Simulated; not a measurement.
# MnNbF6, r2SCAN: a self-consistent calculation at fixed positions

Program: an electronic-structure code (development build), plane waves with its own PAW datasets. The cell matches entry 1507759 of the Crystallography Open Database, at 1.011 times its volume per atom.

## Input

Lengths are in Å, energies in eV and positions fractional. Keys for the starting density, mixing and convergence are left out.

```yaml
crystal:
  lattice:
    - [2.70267318, 1.5603935, 4.81780478]
    - [-2.70267318, 1.5603935, 4.81780478]
    - [0.0, -3.12077697, 4.81780478]
  atoms:
    - { symbol: Mn, position: [0.5, 0.5, 0.5] }
    - { symbol: Nb, position: [0.0, 0.0, 0.0] }
    - { symbol: F, position: [0.3427, 0.1392, 0.7608] }
    - { symbol: F, position: [0.7608, 0.3427, 0.1392] }
    - { symbol: F, position: [0.1392, 0.7608, 0.3427] }
    - { symbol: F, position: [0.6573, 0.8608, 0.2392] }
    - { symbol: F, position: [0.2392, 0.6573, 0.8608] }
    - { symbol: F, position: [0.8608, 0.2392, 0.6573] }
kpoints:
  mp_grid: { grid: [4, 4, 4], shift: [0.0, 0.0, 0.0] }
magnetization:
  spin_polarized: true
scf:
  occupations: { method: cold, width: 0.0164 }
hamiltonian:
  pseudopotentials: { kind: paw }
  xc: r2scan
basis:
  ecutwfc: 500
```

## Result

- Free energy: -13333.7094 eV per cell, -1666.7137 eV per atom (its zero depends on the PAW datasets)
- Energy extrapolated to zero smearing: -13333.7094 eV per cell
- Valence electrons: 70
- k-points at the start of the run: 36 (the crystal's symmetry wasn't imposed)
- Spin: collinear
- Total spin moment of the cell: about 4.0 μB

Electrons near each atom are the smooth valence density's integral over a sphere (radii in Å: Mn 1.40, Nb 1.40, F 0.96). The spheres may overlap, only waves up to 11 Å⁻¹ are summed, and the values aren't ionic charges. The spin moments are the program's own, from other spheres that don't overlap.

| Atom | Electrons | Spin moment, μB |
|---|---|---|
| Mn 1 | 14.02 | 4.25 |
| Nb 2 | 11.77 | -0.47 |
| F 3 | 6.78 | 0.00 |
| F 4 | 6.77 | 0.02 |
| F 5 | 6.77 | 0.02 |
| F 6 | 6.78 | 0.00 |
| F 7 | 6.77 | 0.02 |
| F 8 | 6.77 | 0.02 |

Long-wave Fourier components of the smooth valence density, as the integral over the cell of the density times exp(-iG·r), in electrons:

| h k l | d, Å | Re | Im |
|---|---|---|---|
| 1 1 1 | 4.818 | -1.27 | 0.00 |
| 0 0 1 | 4.453 | -1.13 | 0.00 |
| 0 1 0 | 4.453 | -1.17 | 0.00 |
| 1 0 0 | 4.453 | -1.19 | 0.00 |
| 1 1 0 | 3.929 | 27.3 | 0.00 |
| 0 1 1 | 3.929 | 27.4 | 0.00 |
| 1 0 1 | 3.929 | 27.4 | 0.00 |
| 1 2 1 | 2.860 | 9.90 | 0.00 |
| 2 1 1 | 2.860 | 9.86 | 0.00 |
| 1 1 2 | 2.860 | 10.1 | 0.00 |
| 0 1 -1 | 2.703 | 2.10 | 0.00 |
| 1 0 -1 | 2.703 | 2.11 | 0.00 |
| 1 -1 0 | 2.703 | 2.04 | 0.00 |
| 2 2 1 | 2.459 | -4.92 | 0.00 |

This state isn't known to be the ground state.
